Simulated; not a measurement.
# Cu2Ga2S4, r2SCAN +U: a self-consistent calculation at fixed positions

Program: an electronic-structure code (development build), plane waves with its own PAW datasets. The cell matches entry 9009928 of the Crystallography Open Database, at 0.977 times its volume per atom.

## Input

Lengths are in Å, energies in eV and positions fractional. Keys for the starting density, mixing and convergence are left out.

```yaml
crystal:
  lattice:
    - [-2.65505693, 2.65505693, 5.19996198]
    - [2.65505693, -2.65505693, 5.19996198]
    - [2.65505693, 2.65505693, -5.19996198]
  atoms:
    - { symbol: Cu, position: [0.0, 0.0, 0.0] }
    - { symbol: Cu, position: [0.75, 0.25, 0.5] }
    - { symbol: Ga, position: [0.5, 0.5, 0.0] }
    - { symbol: Ga, position: [0.25, 0.75, 0.5] }
    - { symbol: S, position: [0.375, 0.397, 0.522] }
    - { symbol: S, position: [0.603, 0.125, 0.978] }
    - { symbol: S, position: [0.875, 0.853, 0.478] }
    - { symbol: S, position: [0.147, 0.625, 0.022] }
kpoints:
  mp_grid: { grid: [4, 4, 5], shift: [0.0, 0.0, 0.0] }
magnetization:
  spin_polarized: false
scf:
  occupations: { method: fermi_dirac, width: 0.0123 }
hamiltonian:
  pseudopotentials: { kind: paw }
  xc: r2scan
  hubbard: { projectors: atomic, sites: [{ species: Cu, l: d, u_eff: 3.21 }] }
basis:
  ecutwfc: 500
```

## Result

- Free energy: -24471.2930 eV per cell, -3058.9116 eV per atom (its zero depends on the PAW datasets)
- Energy extrapolated to zero smearing: -24471.2930 eV per cell
- Valence electrons: 88
- k-points at the start of the run: 27
- Spin: not polarised

Electrons near each atom are the smooth valence density's integral over a sphere (radii in Å: Cu 1.40, Ga 1.40, S 1.32). The spheres may overlap, only waves up to 11 Å⁻¹ are summed, and the values aren't ionic charges.

| Atom | Electrons |
|---|---|
| Cu 1 | 18.69 |
| Cu 2 | 18.69 |
| Ga 3 | 12.62 |
| Ga 4 | 12.62 |
| S 5 | 5.56 |
| S 6 | 5.56 |
| S 7 | 5.56 |
| S 8 | 5.56 |

Eigenvalues of the Hubbard occupation matrices (for one spin):

- Cu 1 3d: 0.99 0.99 0.99 0.99 0.99
- Cu 2 3d: 0.99 0.99 0.99 0.99 0.99

Long-wave Fourier components of the smooth valence density, as its integral over the cell times exp(-iG·r), in electrons:

| h k l | d, Å | Re | Im |
|---|---|---|---|
| 0 1 0 | 4.729 | 5.21 | -5.21 |
| 0 1 -1 | 4.729 | 5.21 | 5.21 |
| 1 0 0 | 4.729 | 5.21 | 5.21 |
| 1 0 -1 | 4.729 | 5.21 | -5.21 |
| 0 2 -1 | 3.044 | 47.6 | -10.7 |
| 1 1 0 | 3.044 | 47.6 | 10.7 |
| 1 1 -2 | 3.044 | 47.6 | 10.7 |
| 2 0 -1 | 3.044 | 47.6 | -10.7 |
| 1 2 -2 | 2.903 | 6.09 | -6.09 |
| 1 2 -1 | 2.903 | 6.09 | 6.09 |
| 2 1 -2 | 2.903 | 6.09 | 6.09 |
| 2 1 -1 | 2.903 | 6.09 | -6.09 |
| 1 -1 1 | 2.655 | 36.4 | 0.00 |
| 1 -1 -1 | 2.655 | 36.4 | 0.00 |

This state isn't known to be the ground state.
